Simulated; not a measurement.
# BaCrCl3, B3LYP: a self-consistent calculation at fixed positions

Program: an electronic-structure code (development build), plane waves with its own PAW datasets. The cell is a known structure type with other elements put in, at an estimated volume. It was generated, and needn't be a real material.

## Input

Lengths are in Å, energies in eV and positions fractional. Keys for the starting density, mixing and convergence are left out.

```yaml
crystal:
  lattice:
    - [4.793611, 0.0, 0.0]
    - [0.013719, 4.793587, 0.0]
    - [0.013719, 0.013683, 4.793575]
  atoms:
    - { symbol: Ba, position: [0.0, 0.0, 0.0], spin: 0.0 }
    - { symbol: Cr, position: [0.4893, 0.4893, 0.4893], spin: 3.0 }
    - { symbol: Cl, position: [0.5113, 0.5113, 0.02], spin: 0.0 }
    - { symbol: Cl, position: [0.02, 0.5113, 0.5113], spin: 0.0 }
    - { symbol: Cl, position: [0.5113, 0.02, 0.5113], spin: 0.0 }
kpoints:
  mp_grid: { grid: [2, 2, 2], shift: [0, 0, 0] }
magnetization:
  spin_polarized: true
scf:
  occupations: { method: fermi_dirac }
hamiltonian:
  pseudopotentials: { kind: paw }
  xc: b3lyp
basis:
  ecutwfc: 420
```

## Result

The hybrid ran on the mesh above. Its free energy and density were then corrected to a 4×4×4 mesh, by adding the change that a BLYP run showed between the two meshes.

- Free energy: -12610.4501 eV per cell, -2522.0900 eV per atom (its zero depends on the PAW datasets)
- Valence electrons: 45
- k-points at the start of the run: 4
- Spin: collinear
- Total spin moment of the cell: about 4.2 μB

Electrons near each atom are the smooth valence density's integral over a sphere (radii in Å: Ba 1.40, Cr 1.40, Cl 1.28). The spheres may overlap, only waves up to 11 Å⁻¹ are summed, and the values aren't ionic charges. The spin moments are the program's own, from other spheres that don't overlap.

| Atom | Electrons | Spin moment, μB |
|---|---|---|
| Ba 1 | 7.34 | -0.01 |
| Cr 2 | 13.58 | 3.46 |
| Cl 3 | 6.39 | 0.03 |
| Cl 4 | 6.39 | 0.03 |
| Cl 5 | 6.39 | 0.03 |

Long-wave Fourier components of the smooth valence density, as its integral over the cell times exp(-iG·r), in electrons:

| h k l | d, Å | Re | Im |
|---|---|---|---|
| 0 1 0 | 4.794 | -10.9 | -0.70 |
| 1 0 0 | 4.794 | -10.9 | -0.70 |
| 0 0 1 | 4.794 | -10.9 | -0.70 |
| 1 1 0 | 3.394 | 10.2 | 2.43 |
| 0 1 1 | 3.394 | 10.2 | 2.43 |
| 1 0 1 | 3.394 | 10.2 | 2.43 |
| 1 -1 0 | 3.385 | 10.2 | 0.00 |
| 1 0 -1 | 3.385 | 10.2 | 0.00 |
| 0 1 -1 | 3.385 | 10.2 | 0.00 |
| 1 1 1 | 2.776 | 3.20 | -4.35 |
| 1 1 -1 | 2.765 | 3.24 | -1.46 |
| 1 -1 1 | 2.765 | 3.24 | -1.46 |
| 1 -1 -1 | 2.765 | 3.24 | 1.46 |
| 0 2 0 | 2.397 | 17.0 | -0.18 |

This state isn't known to be the ground state.
